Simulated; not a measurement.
# Ca2Mo2O8, a composed functional +U: a self-consistent calculation at fixed positions

Program: an electronic-structure code (development build), plane waves with its own PAW datasets. The cell is strained, with displaced atoms. It was generated, and needn't be a real material.

## Input

Lengths are in Å, energies in eV and positions fractional. Keys for the starting density, mixing and convergence are left out.

```yaml
crystal:
  lattice:
    - [-2.54492398, 5.53066345, 2.6141564]
    - [2.4285471, -5.52350905, 2.56744858]
    - [2.81656764, 5.65050296, -2.5945355]
  atoms:
    - { symbol: Ca, position: [0.61228963, 0.22209927, 0.84072462] }
    - { symbol: Ca, position: [0.38392125, 0.71780241, 0.12572181] }
    - { symbol: Mo, position: [0.11406915, 0.22386032, 0.34461229] }
    - { symbol: Mo, position: [0.86896966, 0.77063388, 0.63769976] }
    - { symbol: O, position: [0.18057029, 0.11632981, 0.87328528] }
    - { symbol: O, position: [0.75828838, 0.41519376, 0.57672862] }
    - { symbol: O, position: [0.8258638, 0.88435474, 0.13841893] }
    - { symbol: O, position: [0.23480288, 0.61483981, 0.448921] }
    - { symbol: O, position: [0.04311328, 0.34110656, 0.73421645] }
    - { symbol: O, position: [0.38741263, 0.17380728, 0.22657803] }
    - { symbol: O, position: [0.97138621, 0.65863927, 0.25602784] }
    - { symbol: O, position: [0.60403412, 0.82958694, 0.77342469] }
kpoints:
  mp_grid: { grid: [4, 5, 4], shift: [0.5, 0.0, 0.5] }
magnetization:
  spin_polarized: false
scf:
  occupations: { method: fermi_dirac, width: 0.0722 }
  lower_state_search: "off"
hamiltonian:
  pseudopotentials: { kind: paw }
  xc: { exchange: { b88: 0.9, rpw86: 0.1 }, correlation: lyp }
  hubbard:
    projectors: all-electron-ortho-atomic
    sites: [{ species: Mo, l: d, u_eff: 1.04 }]
basis:
  ecutwfc: 420
```

## Result

- Free energy: -18154.7640 eV per cell, -1512.8970 eV per atom (its zero depends on the PAW datasets)
- Energy extrapolated to zero smearing: -18154.7640 eV per cell
- Valence electrons: 96
- k-points at the start of the run: 40
- Spin: not polarised

Electrons near each atom are the smooth valence density's integral over a sphere (radii in Å: Ca 1.40, Mo 1.40, O 0.95). The spheres may overlap, only waves up to 11 Å⁻¹ are summed, and the values aren't ionic charges.

| Atom | Electrons |
|---|---|
| Ca 1 | 8.58 |
| Ca 2 | 8.54 |
| Mo 3 | 14.84 |
| Mo 4 | 14.31 |
| O 5 | 5.86 |
| O 6 | 5.93 |
| O 7 | 6.11 |
| O 8 | 5.92 |
| O 9 | 5.60 |
| O 10 | 5.70 |
| O 11 | 5.58 |
| O 12 | 5.74 |

Eigenvalues of the Hubbard occupation matrices (for one spin):

- Mo 3 4d: 0.39 0.39 0.41 0.42 0.43
- Mo 4 4d: 0.38 0.39 0.41 0.42 0.42

Long-wave Fourier components of the smooth valence density, as its integral over the cell times exp(-iG·r), in electrons:

| h k l | d, Å | Re | Im |
|---|---|---|---|
| 1 -1 1 | 5.586 | 2.03 | -0.66 |
| 0 0 1 | 4.834 | -5.07 | 0.85 |
| 1 0 0 | 4.707 | 11.4 | -0.25 |
| 0 1 -1 | 4.693 | 9.86 | -1.52 |
| 1 -1 0 | 4.657 | 8.20 | 1.53 |
| 1 0 -1 | 3.736 | 4.43 | 0.59 |
| 0 1 0 | 3.634 | 1.01 | 0.64 |
| 0 1 -2 | 3.152 | -30.7 | 0.80 |
| 1 -1 2 | 3.107 | -8.49 | -1.37 |
| 1 0 1 | 3.098 | -27.3 | -3.44 |
| 2 -1 0 | 3.061 | 25.3 | 0.00 |
| 2 -1 1 | 3.029 | -5.23 | -1.79 |
| 1 -2 2 | 3.018 | -6.33 | -1.80 |
| 1 -2 1 | 2.996 | 26.3 | -3.28 |

This state isn't known to be the ground state.
